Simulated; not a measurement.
# Y8Na8O16, r2SCAN: a self-consistent calculation at fixed positions

Program: an electronic-structure code (development build), plane waves with its own PAW datasets. The cell is disordered. It was generated, and needn't be a real material.

## Input

Lengths are in Å, energies in eV and positions fractional. Keys for the starting density, mixing and convergence are left out.

```yaml
crystal:
  lattice:
    - [7.423797, -0.219513, 0.616304]
    - [-0.643858, 8.105674, 0.684667]
    - [1.122249, 1.072125, 8.214267]
  atoms:
    - { symbol: "Y", position: [0.381924, 0.204356, 0.571526] }
    - { symbol: "Y", position: [0.002955, 0.559957, 0.661678] }
    - { symbol: "Y", position: [0.910455, 0.694093, 0.017862] }
    - { symbol: "Y", position: [0.277224, 0.453596, 0.887645] }
    - { symbol: Na, position: [0.013876, 0.199614, 0.810911] }
    - { symbol: Na, position: [0.210348, 0.705106, 0.199324] }
    - { symbol: Na, position: [0.906617, 0.314485, 0.121666] }
    - { symbol: Na, position: [0.514516, 0.527944, 0.117316] }
    - { symbol: "Y", position: [0.720188, 0.481705, 0.388272] }
    - { symbol: "Y", position: [0.650829, 0.952399, 0.6662] }
    - { symbol: "Y", position: [0.643757, 0.294449, 0.784523] }
    - { symbol: "Y", position: [0.095166, 0.347992, 0.392085] }
    - { symbol: O, position: [0.332929, 0.159061, 0.311103] }
    - { symbol: O, position: [0.484234, 0.728179, 0.900448] }
    - { symbol: O, position: [0.872683, 0.99696, 0.037427] }
    - { symbol: O, position: [0.662532, 0.649626, 0.592646] }
    - { symbol: O, position: [0.026538, 0.07104, 0.131138] }
    - { symbol: O, position: [0.392096, 0.734369, 0.730693] }
    - { symbol: O, position: [0.859167, 0.11777, 0.415402] }
    - { symbol: O, position: [0.75872, 0.460234, 0.949002] }
    - { symbol: Na, position: [0.797081, 0.857993, 0.305252] }
    - { symbol: Na, position: [0.572244, 0.887007, 0.068842] }
    - { symbol: Na, position: [0.386886, 0.813242, 0.438065] }
    - { symbol: Na, position: [0.086757, 0.913796, 0.680361] }
    - { symbol: O, position: [0.409431, 0.058514, 0.929702] }
    - { symbol: O, position: [0.4577, 0.48574, 0.607905] }
    - { symbol: O, position: [0.632178, 0.070866, 0.243707] }
    - { symbol: O, position: [0.302789, 0.298677, 0.152728] }
    - { symbol: O, position: [0.893848, 0.814958, 0.54117] }
    - { symbol: O, position: [0.736921, 0.142746, 0.017567] }
    - { symbol: O, position: [0.325126, 0.896152, 0.805996] }
    - { symbol: O, position: [0.835466, 0.947045, 0.865809] }
kpoints:
  mp_grid: { grid: [3, 3, 3], shift: [0.0, 0.5, 0.5] }
magnetization:
  spin_polarized: false
scf:
  occupations: { method: fermi_dirac }
  lower_state_search: "off"
hamiltonian:
  pseudopotentials: { kind: paw }
  xc: r2scan
basis:
  ecutwfc: 500
```

## Result

- Free energy: -51859.6247 eV per cell, -1620.6133 eV per atom (its zero depends on the PAW datasets)
- Energy extrapolated to zero smearing: -51859.3666 eV per cell
- Valence electrons: 256
- k-points at the start of the run: 14
- Spin: not polarised

Electrons near each atom are the smooth valence density's integral over a sphere (radii in Å: Y 1.40, Na 1.40, O 0.95). The spheres may overlap, only waves up to 11 Å⁻¹ are summed, and the values aren't ionic charges.

| Atom | Electrons |
|---|---|
| Y 1 | 9.02 |
| Y 2 | 8.95 |
| Y 3 | 8.94 |
| Y 4 | 8.89 |
| Na 5 | 8.67 |
| Na 6 | 8.36 |
| Na 7 | 8.66 |
| Na 8 | 8.65 |
| Y 9 | 9.01 |
| Y 10 | 8.89 |
| Y 11 | 8.98 |
| Y 12 | 8.96 |
| O 13 | 5.46 |
| O 14 | 5.58 |
| O 15 | 5.59 |
| O 16 | 5.45 |
| O 17 | 5.45 |
| O 18 | 5.57 |
| O 19 | 5.49 |
| O 20 | 5.63 |
| Na 21 | 8.66 |
| Na 22 | 8.72 |
| Na 23 | 8.32 |
| Na 24 | 8.63 |
| O 25 | 5.46 |
| O 26 | 5.59 |
| O 27 | 5.40 |
| O 28 | 5.56 |
| O 29 | 5.55 |
| O 30 | 5.53 |
| O 31 | 5.50 |
| O 32 | 5.71 |

Long-wave Fourier components of the smooth valence density, as the integral over the cell of the density times exp(-iG·r), in electrons:

| h k l | d, Å | Re | Im |
|---|---|---|---|
| 0 0 1 | 7.958 | 14.4 | 10.4 |
| 0 1 0 | 7.907 | 10.8 | 2.24 |
| 1 0 0 | 7.203 | -5.71 | 19.2 |
| 0 1 1 | 6.379 | -4.57 | -3.29 |
| 1 0 1 | 6.110 | 7.19 | 1.51 |
| 1 -1 0 | 5.771 | 6.05 | 20.0 |
| 0 1 -1 | 5.064 | 13.5 | -6.27 |
| 1 1 0 | 4.968 | 0.38 | 0.90 |
| 1 1 1 | 4.950 | 13.3 | 9.21 |
| 1 0 -1 | 4.803 | -5.14 | 14.4 |
| 1 -1 1 | 4.727 | 1.33 | 10.8 |
| 1 -1 -1 | 4.618 | -15.0 | 18.5 |
| 0 0 2 | 3.979 | -0.27 | -9.95 |
| 0 2 0 | 3.953 | 0.18 | 11.7 |

This state isn't known to be the ground state.
